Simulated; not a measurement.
# Pt3Eu, PBE: a self-consistent calculation at fixed positions

Program: an electronic-structure code (development build), plane waves with its own PAW datasets. The cell is a known structure type with other elements put in, then strained and with its atoms displaced. It was generated, and needn't be a real material.

## Input

Lengths are in Å, energies in eV and positions fractional. Keys for the starting density, mixing and convergence are left out.

```yaml
crystal:
  lattice:
    - [4.456164, -0.05632, -0.161458]
    - [-0.05632, 4.383568, 0.014754]
    - [-0.161458, 0.014754, 4.463957]
  atoms:
    - { symbol: Pt, position: [0.02596, 0.473738, 0.492385] }
    - { symbol: Pt, position: [0.503913, 0.012007, 0.514735] }
    - { symbol: Pt, position: [0.508639, 0.471724, 0.007507] }
    - { symbol: Eu, position: [0.981297, 0.031624, 0.00632], spin: 7.0 }
kpoints:
  mp_grid: { grid: [4, 4, 4], shift: [0.5, 0.0, 0.0] }
magnetization:
  spin_polarized: true
scf:
  occupations: { method: cold, width: 0.0284 }
hamiltonian:
  pseudopotentials: { kind: paw }
  xc: pbe
basis:
  ecutwfc: 420
```

## Result

- Free energy: -46336.8691 eV per cell, -11584.2173 eV per atom (its zero depends on the PAW datasets)
- Energy extrapolated to zero smearing: -46336.8696 eV per cell
- Valence electrons: 71
- k-points at the start of the run: 32
- Spin: collinear
- Total spin moment of the cell: about 6.3 μB

Electrons near each atom are the smooth valence density's integral over a sphere (radii in Å: Pt 1.40, Eu 1.40). The spheres may overlap, only waves up to 11 Å⁻¹ are summed, and the values aren't ionic charges. The spin moments are the program's own, from other spheres that don't overlap.

| Atom | Electrons | Spin moment, μB |
|---|---|---|
| Pt 1 | 16.73 | -0.14 |
| Pt 2 | 16.71 | -0.12 |
| Pt 3 | 16.74 | -0.10 |
| Eu 4 | 14.81 | 6.45 |

Long-wave Fourier components of the smooth valence density, as its integral over the cell times exp(-iG·r), in electrons:

| h k l | d, Å | Re | Im |
|---|---|---|---|
| 0 0 1 | 4.455 | -1.46 | -0.54 |
| 1 0 0 | 4.446 | -1.76 | 0.32 |
| 0 1 0 | 4.383 | -1.39 | -8.38 |
| 1 0 -1 | 3.267 | -1.21 | 4.97 |
| 1 -1 0 | 3.161 | -1.47 | 3.63 |
| 0 1 1 | 3.132 | -1.56 | 0.42 |
| 0 1 -1 | 3.116 | -1.18 | -2.99 |
| 1 1 0 | 3.083 | -1.32 | 1.64 |
| 1 0 1 | 3.039 | -1.25 | 1.84 |
| 1 -1 -1 | 2.648 | 35.6 | -0.93 |
| 1 1 -1 | 2.592 | 36.0 | 0.75 |
| 1 -1 1 | 2.514 | 33.9 | -3.14 |
| 1 1 1 | 2.482 | 34.1 | -1.51 |
| 0 0 2 | 2.228 | 29.5 | -1.95 |

This state isn't known to be the ground state.
